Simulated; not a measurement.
# Pt4As7Sb, PBE: a self-consistent calculation at fixed positions

Program: an electronic-structure code (development build), plane waves with its own PAW datasets. The cell is a crystal's, with a point defect. It was generated, and needn't be a real material.

## Input

Lengths are in Å, energies in eV and positions fractional. Keys for the starting density, mixing and convergence are left out.

```yaml
crystal:
  lattice:
    - [5.850326, 0.00251, 0.038816]
    - [0.00251, 5.830295, -0.02456]
    - [0.038816, -0.02456, 5.822132]
  atoms:
    - { symbol: Pt, position: [0.004766, 0.005382, 0.989578] }
    - { symbol: Pt, position: [0.515695, 0.988545, 0.502154] }
    - { symbol: Pt, position: [0.505374, 0.507454, 0.003418] }
    - { symbol: Pt, position: [0.993172, 0.505501, 0.508831] }
    - { symbol: As, position: [0.396024, 0.368294, 0.378503] }
    - { symbol: As, position: [0.110051, 0.62275, 0.876941] }
    - { symbol: As, position: [0.89158, 0.113078, 0.626885] }
    - { symbol: As, position: [0.630316, 0.886947, 0.090075] }
    - { symbol: As, position: [0.60985, 0.598944, 0.63477] }
    - { symbol: As, position: [0.879051, 0.377379, 0.124908] }
    - { symbol: As, position: [0.10655, 0.878249, 0.364336] }
    - { symbol: Sb, position: [0.374026, 0.112928, 0.859379] }
kpoints:
  mp_grid: { grid: [3, 3, 3], shift: [0.0, 0.0, 0.5] }
magnetization:
  spin_polarized: false
scf:
  occupations: { method: fermi_dirac }
  lower_state_search: "off"
hamiltonian:
  pseudopotentials: { kind: paw }
  xc: pbe
basis:
  ecutwfc: 420
```

## Result

- Free energy: -90571.4251 eV per cell, -7547.6188 eV per atom (its zero depends on the PAW datasets)
- Energy extrapolated to zero smearing: -90571.4170 eV per cell
- Valence electrons: 192
- k-points at the start of the run: 14
- Spin: not polarised

Electrons near each atom are the smooth valence density's integral over a sphere (radii in Å: Pt 1.40, As 1.40, Sb 1.40). The spheres may overlap, only waves up to 11 Å⁻¹ are summed, and the values aren't ionic charges.

| Atom | Electrons |
|---|---|
| Pt 1 | 17.75 |
| Pt 2 | 17.48 |
| Pt 3 | 17.56 |
| Pt 4 | 17.43 |
| As 5 | 14.43 |
| As 6 | 14.51 |
| As 7 | 14.58 |
| As 8 | 14.62 |
| As 9 | 14.62 |
| As 10 | 14.46 |
| As 11 | 14.41 |
| Sb 12 | 13.81 |

Long-wave Fourier components of the smooth valence density, as its integral over the cell times exp(-iG·r), in electrons:

| h k l | d, Å | Re | Im |
|---|---|---|---|
| 1 0 0 | 5.850 | 1.75 | 4.08 |
| 0 1 0 | 5.830 | 0.53 | 0.75 |
| 0 0 1 | 5.822 | 1.73 | 4.60 |
| 1 0 1 | 4.154 | 1.32 | 0.36 |
| 0 1 -1 | 4.137 | 2.42 | 1.87 |
| 1 1 0 | 4.131 | 3.11 | -0.27 |
| 1 -1 0 | 4.128 | 2.51 | -1.37 |
| 0 1 1 | 4.102 | -0.37 | 3.12 |
| 1 0 -1 | 4.099 | 0.90 | 0.99 |
| 1 -1 1 | 3.392 | 12.1 | 3.46 |
| 1 1 1 | 3.375 | 16.6 | -4.23 |
| 1 1 -1 | 3.364 | 11.8 | -1.23 |
| 1 -1 -1 | 3.343 | 16.5 | 2.46 |
| 2 0 0 | 2.925 | 52.5 | -3.67 |

This state isn't known to be the ground state.
